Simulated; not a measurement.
# PdTiCl2, PBE with spin-orbit coupling: a self-consistent calculation at fixed positions

Program: an electronic-structure code (development build), plane waves with its own PAW datasets. The cell is a known structure type with other elements put in, at an estimated volume. It was generated, and needn't be a real material.

## Input

Lengths are in Å, energies in eV and positions fractional. Keys for the starting density, mixing and convergence are left out.

```yaml
crystal:
  lattice:
    - [1.80995737, 3.13493505, 0.0]
    - [-1.80995737, 3.13493505, 0.0]
    - [0.0, -2.08995703, 7.58337113]
  atoms:
    - { symbol: Pd, position: [0.0, 0.0, 0.0], spin: 1, spin_axis: [0.5, 0.86603, 0.0] }
    - { symbol: Ti, position: [0.5, 0.5, 0.5], spin: 1, spin_axis: [0.5, 0.86603, 0.0] }
    - { symbol: Cl, position: [0.11215, 0.11215, 0.33645] }
    - { symbol: Cl, position: [0.88785, 0.88785, 0.66355] }
kpoints:
  mp_grid: { grid: [6, 6, 3], shift: [0.5, 0.5, 0.0] }
magnetization:
  noncollinear: true
  spin_orbit: true
scf:
  occupations: { method: gaussian, width: 0.136 }
hamiltonian:
  pseudopotentials: { kind: paw_fr }
  xc: pbe
basis:
  ecutwfc: 420
```

## Result

- Free energy: -11635.5688 eV per cell, -2908.8922 eV per atom (its zero depends on the PAW datasets)
- Energy extrapolated to zero smearing: -11635.5522 eV per cell
- Valence electrons: 44
- k-points at the start of the run: 54
- Spin: spinor wavefunctions
- Total spin moment of the cell: about (1.0, 1.7, 0.0) μB

Electrons near each atom are the smooth valence density's integral over a sphere (radii in Å: Pd 1.40, Ti 1.40, Cl 1.28). The spheres may overlap, only waves up to 11 Å⁻¹ are summed, and the values aren't ionic charges. The spin moments are the program's own, under a smooth weight round each atom that overlaps its neighbours', so an atom can show some of a neighbour's spin and they needn't add up to the total.

| Atom | Electrons | Spin moment (x, y, z), μB |
|---|---|---|
| Pd 1 | 16.99 | 0.01, 0.01, 0.00 |
| Ti 2 | 11.10 | 0.66, 1.15, -0.02 |
| Cl 3 | 6.37 | 0.04, 0.07, 0.00 |
| Cl 4 | 6.37 | 0.04, 0.07, 0.00 |

Long-wave Fourier components of the smooth valence density, as its integral over the cell times exp(-iG·r), in electrons:

| h k l | d, Å | Re | Im |
|---|---|---|---|
| 0 0 1 | 7.583 | -0.52 | 0.00 |
| 0 0 2 | 3.792 | 18.2 | 0.00 |
| 1 0 0 | 3.106 | 9.96 | 0.00 |
| 0 1 0 | 3.106 | 9.96 | 0.00 |
| 1 1 -1 | 3.106 | 9.96 | 0.00 |
| 0 1 -1 | 3.022 | 20.2 | 0.00 |
| 1 0 -1 | 3.022 | 20.2 | 0.00 |
| 1 1 0 | 3.022 | 20.2 | 0.00 |
| 0 1 1 | 2.745 | 11.9 | 0.00 |
| 1 0 1 | 2.745 | 11.9 | 0.00 |
| 1 1 -2 | 2.745 | 11.9 | 0.00 |
| 0 1 -2 | 2.582 | -1.29 | 0.00 |
| 1 0 -2 | 2.582 | -1.29 | 0.00 |
| 1 1 1 | 2.582 | -1.28 | 0.00 |

This state isn't known to be the ground state.
